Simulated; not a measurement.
# Ag4Hg4Br4S4, PBE: a self-consistent calculation at fixed positions

Program: an electronic-structure code (development build), plane waves with its own PAW datasets. The cell is a known structure type with other elements put in, at an estimated volume. It was generated, and needn't be a real material.

## Input

Lengths are in Å, energies in eV and positions fractional. Keys for the starting density, mixing and convergence are left out.

```yaml
crystal:
  lattice:
    - [9.678839, 0.0, 0.0]
    - [0.0, 4.428246, 0.0]
    - [0.0, 0.0, 9.383667]
  atoms:
    - { symbol: Ag, position: [0.0685, 0.0, 0.2062] }
    - { symbol: Ag, position: [0.4315, 0.0, 0.2062] }
    - { symbol: Ag, position: [0.5685, 0.0, 0.7938] }
    - { symbol: Ag, position: [0.9315, 0.0, 0.7938] }
    - { symbol: Hg, position: [0.0, 0.5, 0.5] }
    - { symbol: Hg, position: [0.5, 0.5, 0.5] }
    - { symbol: Br, position: [0.25, 0.0, 0.47294] }
    - { symbol: Br, position: [0.75, 0.0, 0.52706] }
    - { symbol: Br, position: [0.25, 0.0, 0.99202] }
    - { symbol: Br, position: [0.75, 0.0, 0.00798] }
    - { symbol: Hg, position: [0.25, 0.5, 0.75868] }
    - { symbol: Hg, position: [0.75, 0.5, 0.24132] }
    - { symbol: S, position: [0.0168, 0.5, 0.7406] }
    - { symbol: S, position: [0.4832, 0.5, 0.7406] }
    - { symbol: S, position: [0.5168, 0.5, 0.2594] }
    - { symbol: S, position: [0.9832, 0.5, 0.2594] }
kpoints:
  mp_grid: { grid: [2, 4, 2], shift: [0.5, 0.0, 0.5] }
magnetization:
  spin_polarized: false
scf:
  occupations: { method: fermi_dirac }
  lower_state_search: "off"
hamiltonian:
  pseudopotentials: { kind: paw }
  xc: pbe
basis:
  ecutwfc: 420
```

## Result

- Free energy: -100360.3376 eV per cell, -6272.5211 eV per atom (its zero depends on the PAW datasets)
- Energy extrapolated to zero smearing: -100360.3376 eV per cell
- Valence electrons: 208
- k-points at the start of the run: 3
- Spin: not polarised

Electrons near each atom are the smooth valence density's integral over a sphere (radii in Å: Ag 1.40, Hg 1.40, Br 1.40, S 1.32). The spheres may overlap, only waves up to 11 Å⁻¹ are summed, and the values aren't ionic charges.

| Atom | Electrons |
|---|---|
| Ag 1 | 18.08 |
| Ag 2 | 18.08 |
| Ag 3 | 18.08 |
| Ag 4 | 18.08 |
| Hg 5 | 18.78 |
| Hg 6 | 18.78 |
| Br 7 | 6.05 |
| Br 8 | 6.05 |
| Br 9 | 6.09 |
| Br 10 | 6.09 |
| Hg 11 | 18.78 |
| Hg 12 | 18.78 |
| S 13 | 5.68 |
| S 14 | 5.68 |
| S 15 | 5.68 |
| S 16 | 5.68 |

Long-wave Fourier components of the smooth valence density, as the integral over the cell of the density times exp(-iG·r), in electrons:

| h k l | d, Å | Re | Im |
|---|---|---|---|
| 0 0 1 | 9.384 | -17.2 | 0.00 |
| 1 0 1 | 6.737 | 8.70 | 0.00 |
| 1 0 -1 | 6.737 | -8.70 | 0.00 |
| 2 0 0 | 4.839 | 38.6 | 0.00 |
| 0 0 2 | 4.692 | -51.6 | 0.00 |
| 0 1 0 | 4.428 | 1.50 | 0.00 |
| 2 0 1 | 4.301 | -23.0 | 0.00 |
| 2 0 -1 | 4.301 | -23.0 | 0.00 |
| 1 0 2 | 4.222 | -6.24 | 0.00 |
| 1 0 -2 | 4.222 | 6.24 | 0.00 |
| 0 1 1 | 4.005 | 45.6 | 0.00 |
| 0 1 -1 | 4.005 | 45.6 | 0.00 |
| 1 1 1 | 3.700 | -54.2 | 0.00 |
| 1 1 -1 | 3.700 | 54.2 | 0.00 |

This state isn't known to be the ground state.
